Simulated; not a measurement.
# CdO6, PBE: a self-consistent calculation at fixed positions

Program: an electronic-structure code (development build), plane waves with its own PAW datasets. The system is an isolated atom, molecule or cluster in a periodic box.

## Input

Lengths are in Å, energies in eV and positions fractional. Keys for the starting density, mixing and convergence are left out.

```yaml
crystal:
  lattice:
    - [14.107945, 0.0, 0.0]
    - [0.0, 13.661092, 0.0]
    - [0.0, 0.0, 13.748088]
  atoms:
    - { symbol: Cd, position: [0.496382423, 0.494946827, 0.498300395] }
    - { symbol: O, position: [0.382199196, 0.463644751, 0.519543909] }
    - { symbol: O, position: [0.534729396, 0.435775638, 0.607796714] }
    - { symbol: O, position: [0.617800804, 0.533358937, 0.475515066] }
    - { symbol: O, position: [0.459392414, 0.550552023, 0.392203286] }
    - { symbol: O, position: [0.476691132, 0.605299115, 0.56311416] }
    - { symbol: O, position: [0.512389491, 0.394700885, 0.439424966] }
kpoints:
  mp_grid: { grid: [1, 1, 1], shift: [0.0, 0.0, 0.0] }
magnetization:
  spin_polarized: false
scf:
  occupations: { method: gaussian, width: 0.0199 }
  lower_state_search: "off"
hamiltonian:
  pseudopotentials: { kind: paw }
  xc: pbe
basis:
  ecutwfc: 420
```

## Result

- Free energy: -11624.8635 eV per cell, -1660.6948 eV per atom (its zero depends on the PAW datasets)
- Energy extrapolated to zero smearing: -11624.8635 eV per cell
- Valence electrons: 56
- k-points at the start of the run: 1
- Spin: not polarised

Electrons near each atom are the smooth valence density's integral over a sphere (radii in Å: Cd 1.40, O 0.95). The spheres may overlap, only waves up to 11 Å⁻¹ are summed, and the values aren't ionic charges.

| Atom | Electrons |
|---|---|
| Cd 1 | 22.80 |
| O 2 | 5.49 |
| O 3 | 5.37 |
| O 4 | 5.34 |
| O 5 | 5.44 |
| O 6 | 5.38 |
| O 7 | 5.64 |

Long-wave Fourier components of the smooth valence density, as its integral over the cell times exp(-iG·r), in electrons:

| h k l | d, Å | Re | Im |
|---|---|---|---|
| 1 0 0 | 14.108 | -51.4 | -1.06 |
| 0 0 1 | 13.748 | -51.3 | -0.30 |
| 0 1 0 | 13.661 | -51.3 | -1.20 |
| 1 0 1 | 9.846 | 46.8 | 1.20 |
| 1 0 -1 | 9.846 | 47.1 | 0.74 |
| 1 1 0 | 9.814 | 47.0 | 2.14 |
| 1 -1 0 | 9.814 | 46.9 | -0.22 |
| 0 1 1 | 9.691 | 47.3 | 1.52 |
| 0 1 -1 | 9.691 | 46.9 | 0.67 |
| 1 1 1 | 7.988 | -42.7 | -2.17 |
| 1 1 -1 | 7.988 | -42.9 | -1.74 |
| 1 -1 1 | 7.988 | -43.0 | -0.29 |
| 1 -1 -1 | 7.988 | -43.4 | 0.68 |
| 2 0 0 | 7.054 | 40.1 | 1.96 |

This state isn't known to be the ground state.
